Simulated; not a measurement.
# MnAuSb, revPBE: a self-consistent calculation at fixed positions

Program: an electronic-structure code (development build), plane waves with its own PAW datasets. The cell is strained, with displaced atoms. It was generated, and needn't be a real material.

## Input

Lengths are in Å, energies in eV and positions fractional. Keys for the starting density, mixing and convergence are left out.

```yaml
crystal:
  lattice:
    - [0.003636, 3.176078, 3.157495]
    - [3.178609, -0.024463, 3.185594]
    - [3.150001, 3.175568, 0.004146]
  atoms:
    - { symbol: Mn, position: [0.520323, 0.496406, 0.534466] }
    - { symbol: Au, position: [0.291832, 0.258321, 0.200614] }
    - { symbol: Sb, position: [0.04849, 0.982093, 0.992505] }
kpoints:
  mp_grid: { grid: [5, 5, 5], shift: [0.5, 0.0, 0.0] }
magnetization:
  spin_polarized: false
scf:
  occupations: { method: fermi_dirac }
  lower_state_search: "off"
hamiltonian:
  pseudopotentials: { kind: paw }
  xc: revpbe
basis:
  ecutwfc: 420
```

## Result

- Free energy: -23549.6642 eV per cell, -7849.8881 eV per atom (its zero depends on the PAW datasets)
- Energy extrapolated to zero smearing: -23549.5082 eV per cell
- Valence electrons: 49
- k-points at the start of the run: 63
- Spin: not polarised

Electrons near each atom are the smooth valence density's integral over a sphere (radii in Å: Mn 1.40, Au 1.40, Sb 1.40). The spheres may overlap, only waves up to 11 Å⁻¹ are summed, and the values aren't ionic charges.

| Atom | Electrons |
|---|---|
| Mn 1 | 14.22 |
| Au 2 | 18.07 |
| Sb 3 | 13.11 |

Long-wave Fourier components of the smooth valence density, as its integral over the cell times exp(-iG·r), in electrons:

| h k l | d, Å | Re | Im |
|---|---|---|---|
| 0 1 0 | 3.696 | -2.10 | -12.7 |
| 1 1 1 | 3.658 | -0.78 | 15.7 |
| 1 0 0 | 3.652 | -5.23 | -14.7 |
| 0 0 1 | 3.651 | 3.05 | -9.88 |
| 1 0 1 | 3.188 | 6.81 | -6.61 |
| 1 1 0 | 3.169 | 8.09 | 0.93 |
| 0 1 1 | 3.162 | 7.79 | -3.77 |
| 0 1 -1 | 2.256 | 22.8 | -0.56 |
| 1 -1 0 | 2.254 | 22.7 | -5.73 |
| 1 2 1 | 2.250 | 23.1 | -3.18 |
| 2 1 1 | 2.239 | 21.6 | -8.74 |
| 1 1 2 | 2.236 | 21.7 | -2.43 |
| 1 0 -1 | 2.227 | 21.5 | -6.03 |
| 1 -1 1 | 1.930 | -0.87 | -5.91 |

This state isn't known to be the ground state.
